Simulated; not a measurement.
# SmCl2, r2SCAN +U with spin-orbit coupling: a self-consistent calculation at fixed positions

Program: an electronic-structure code (development build), plane waves with its own PAW datasets. The cell is a known structure type with other elements put in, at an estimated volume. It was generated, and needn't be a real material.

## Input

Lengths are in Å, energies in eV and positions fractional. Keys for the starting density, mixing and convergence are left out.

```yaml
crystal:
  lattice:
    - [0.0, 3.47600508, 3.47600508]
    - [3.47600508, 0.0, 3.47600508]
    - [3.47600508, 3.47600508, 0.0]
  atoms:
    - { symbol: Sm, position: [0.0, 0.0, 0.0] }
    - { symbol: Cl, position: [0.25, 0.25, 0.25] }
    - { symbol: Cl, position: [0.75, 0.75, 0.75] }
kpoints:
  mp_grid: { grid: [5, 5, 5], shift: [0.0, 0.0, 0.0] }
magnetization:
  noncollinear: true
  spin_orbit: true
scf:
  occupations: { method: fermi_dirac, width: 0.0302 }
hamiltonian:
  pseudopotentials: { kind: paw_fr }
  xc: r2scan
  hubbard:
    projectors: all-electron-ortho-atomic
    sites: [{ species: Sm, l: f, u: 6.12, j: 0.53 }]
basis:
  ecutwfc: 500
```

## Result

- Free energy: -10410.8633 eV per cell, -3470.2878 eV per atom (its zero depends on the PAW datasets)
- Energy extrapolated to zero smearing: -10410.8633 eV per cell
- Valence electrons: 30
- k-points at the start of the run: 63 (the crystal's symmetry wasn't imposed)
- Spin: spinor wavefunctions, with every site's spin moment under 0.01 μB

Electrons near each atom are the smooth valence density's integral over a sphere (radii in Å: Sm 1.40, Cl 1.28). The spheres may overlap, only waves up to 11 Å⁻¹ are summed, and the values aren't ionic charges.

| Atom | Electrons |
|---|---|
| Sm 1 | 13.73 |
| Cl 2 | 6.28 |
| Cl 3 | 6.28 |

Eigenvalues of the Hubbard occupation matrices (spin and orbital together):

- Sm 1 4f: 0.00 0.00 0.00 0.00 0.00 0.00 0.00 0.00 0.99 0.99 0.99 0.99 0.99 0.99

Long-wave Fourier components of the smooth valence density, as the integral over the cell of the density times exp(-iG·r), in electrons:

| h k l | d, Å | Re | Im |
|---|---|---|---|
| 0 1 0 | 4.014 | 11.0 | 0.00 |
| 1 0 0 | 4.014 | 11.0 | 0.00 |
| 0 0 1 | 4.014 | 11.0 | 0.00 |
| 1 1 1 | 4.014 | 11.0 | 0.00 |
| 0 1 1 | 3.476 | 1.46 | 0.00 |
| 1 0 1 | 3.476 | 1.46 | 0.00 |
| 1 1 0 | 3.476 | 1.46 | 0.00 |
| 1 -1 0 | 2.458 | 12.2 | 0.00 |
| 0 1 -1 | 2.458 | 12.2 | 0.00 |
| 1 0 -1 | 2.458 | 12.2 | 0.00 |
| 1 1 2 | 2.458 | 12.2 | 0.00 |
| 1 2 1 | 2.458 | 12.2 | 0.00 |
| 2 1 1 | 2.458 | 12.2 | 0.00 |
| 0 1 2 | 2.096 | 5.75 | 0.00 |

A later search on this cell and these settings reached a lower state, so the state above isn't the ground state. An open f shell has many self-consistent states, and a run often ends in a higher one.
